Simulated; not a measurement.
# K3Au3Ir2, r2SCAN: a self-consistent calculation at fixed positions

Program: an electronic-structure code (development build), plane waves with its own PAW datasets. The cell is a known structure type with other elements put in, at an estimated volume. It was generated, and needn't be a real material.

## Input

Lengths are in Å, energies in eV and positions fractional. Keys for the starting density, mixing and convergence are left out.

```yaml
crystal:
  lattice:
    - [5.912067, 0.0, 0.0]
    - [-2.956033, 5.120004, 0.0]
    - [-2.956033, 1.706668, 6.842402]
  atoms:
    - { symbol: K, position: [0.5, 0.5, 0.5] }
    - { symbol: Au, position: [0.5, 0.0, 0.0] }
    - { symbol: Au, position: [0.0, 0.5, 0.0] }
    - { symbol: Au, position: [0.5, 0.5, 0.0] }
    - { symbol: Ir, position: [0.2423, 0.7577, 0.7269] }
    - { symbol: Ir, position: [0.7577, 0.2423, 0.2731] }
    - { symbol: K, position: [0.0807, 0.9193, 0.2421] }
    - { symbol: K, position: [0.9193, 0.0807, 0.7579] }
kpoints:
  mp_grid: { grid: [4, 4, 3], shift: [0.5, 0.5, 0.5] }
magnetization:
  spin_polarized: false
scf:
  occupations: { method: cold, width: 0.1188 }
  lower_state_search: "off"
hamiltonian:
  pseudopotentials: { kind: paw }
  xc: r2scan
basis:
  ecutwfc: 500
```

## Result

- Free energy: -68011.6675 eV per cell, -8501.4584 eV per atom (its zero depends on the PAW datasets)
- Energy extrapolated to zero smearing: -68011.6824 eV per cell
- Valence electrons: 118
- k-points at the start of the run: 16
- Spin: not polarised

Electrons near each atom are the smooth valence density's integral over a sphere (radii in Å: K 1.40, Au 1.40, Ir 1.40). The spheres may overlap, only waves up to 11 Å⁻¹ are summed, and the values aren't ionic charges.

| Atom | Electrons |
|---|---|
| K 1 | 7.82 |
| Au 2 | 17.98 |
| Au 3 | 17.98 |
| Au 4 | 17.98 |
| Ir 5 | 16.01 |
| Ir 6 | 16.01 |
| K 7 | 7.88 |
| K 8 | 7.88 |

Long-wave Fourier components of the smooth valence density, as its integral over the cell times exp(-iG·r), in electrons:

| h k l | d, Å | Re | Im |
|---|---|---|---|
| 0 0 1 | 6.842 | 40.4 | 0.00 |
| 1 0 0 | 4.968 | -9.28 | 0.00 |
| 1 -1 -1 | 4.968 | -9.27 | 0.00 |
| 0 1 0 | 4.968 | -9.28 | 0.00 |
| 1 0 -1 | 4.582 | -28.3 | 0.00 |
| 1 -1 0 | 4.582 | -28.3 | 0.00 |
| 0 1 1 | 4.582 | -28.3 | 0.00 |
| 1 0 1 | 3.625 | 10.2 | 0.00 |
| 0 1 -1 | 3.625 | 10.2 | 0.00 |
| 1 -1 -2 | 3.625 | 10.2 | 0.00 |
| 0 0 2 | 3.421 | 11.6 | 0.00 |
| 1 0 -2 | 3.203 | -21.3 | 0.00 |
| 0 1 2 | 3.203 | -21.3 | 0.00 |
| 1 -1 1 | 3.203 | -21.3 | 0.00 |

This state isn't known to be the ground state.
